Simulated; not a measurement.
# EuP2Sr2, PBE with spin-orbit coupling: a self-consistent calculation at fixed positions

Program: an electronic-structure code (development build), plane waves with its own PAW datasets. The cell is a known structure type with other elements put in, at an estimated volume. It was generated, and needn't be a real material.

## Input

Lengths are in Å, energies in eV and positions fractional. Keys for the starting density, mixing and convergence are left out.

```yaml
crystal:
  lattice:
    - [2.30295, 3.988822, 0.0]
    - [-2.30295, 3.988822, 0.0]
    - [0.0, 0.0, 7.819912]
  atoms:
    - { symbol: Eu, position: [0.0, 0.0, 0.0], spin: 7, spin_axis: [0.0, 0.0, 1.0] }
    - { symbol: P, position: [0.3333, 0.3334, 0.26] }
    - { symbol: P, position: [0.6667, 0.6666, 0.74] }
    - { symbol: Sr, position: [0.3333, 0.3334, 0.62] }
    - { symbol: Sr, position: [0.6667, 0.6666, 0.38] }
kpoints:
  mp_grid: { grid: [5, 5, 3], shift: [0.0, 0.0, 0.0] }
magnetization:
  noncollinear: true
  spin_orbit: true
scf:
  occupations: { method: fermi_dirac, width: 0.0286 }
hamiltonian:
  pseudopotentials: { kind: paw_fr }
  xc: pbe
basis:
  ecutwfc: 420
```

## Result

- Free energy: -17380.8765 eV per cell, -3476.1753 eV per atom (its zero depends on the PAW datasets)
- Energy extrapolated to zero smearing: -17380.8726 eV per cell
- Valence electrons: 47
- k-points at the start of the run: 24
- Spin: spinor wavefunctions
- Total spin moment of the cell: about (0.0, 0.0, 7.0) μB

Electrons near each atom are the smooth valence density's integral over a sphere (radii in Å: Eu 1.40, P 1.39, Sr 1.40). The spheres may overlap, only waves up to 11 Å⁻¹ are summed, and the values aren't ionic charges. The spin moments are the program's own, under a smooth weight round each atom that overlaps its neighbours', so an atom can show some of a neighbour's spin and they needn't add up to the total.

| Atom | Electrons | Spin moment (x, y, z), μB |
|---|---|---|
| Eu 1 | 14.69 | 0.00, 0.00, 6.41 |
| P 2 | 4.57 | 0.00, 0.00, -0.03 |
| P 3 | 4.57 | 0.00, 0.00, -0.03 |
| Sr 4 | 8.25 | 0.00, 0.00, 0.00 |
| Sr 5 | 8.25 | 0.00, 0.00, 0.00 |

Long-wave Fourier components of the smooth valence density, as its integral over the cell times exp(-iG·r), in electrons:

| h k l | d, Å | Re | Im |
|---|---|---|---|
| 0 0 1 | 7.820 | 2.11 | 0.00 |
| 0 1 0 | 3.989 | 2.73 | 0.00 |
| 1 0 0 | 3.989 | 2.74 | 0.00 |
| 1 1 0 | 3.989 | 2.74 | 0.00 |
| 0 0 2 | 3.910 | 6.55 | 0.00 |
| 0 1 1 | 3.553 | 17.4 | 0.00 |
| 0 1 -1 | 3.553 | 13.3 | 0.00 |
| 1 0 1 | 3.553 | 17.4 | 0.00 |
| 1 0 -1 | 3.553 | 13.3 | 0.00 |
| 1 1 1 | 3.553 | 13.3 | 0.00 |
| 1 1 -1 | 3.553 | 17.4 | 0.00 |
| 0 1 2 | 2.792 | 3.35 | 0.00 |
| 0 1 -2 | 2.792 | 17.3 | 0.00 |
| 1 0 2 | 2.792 | 3.35 | 0.00 |

This state isn't known to be the ground state.
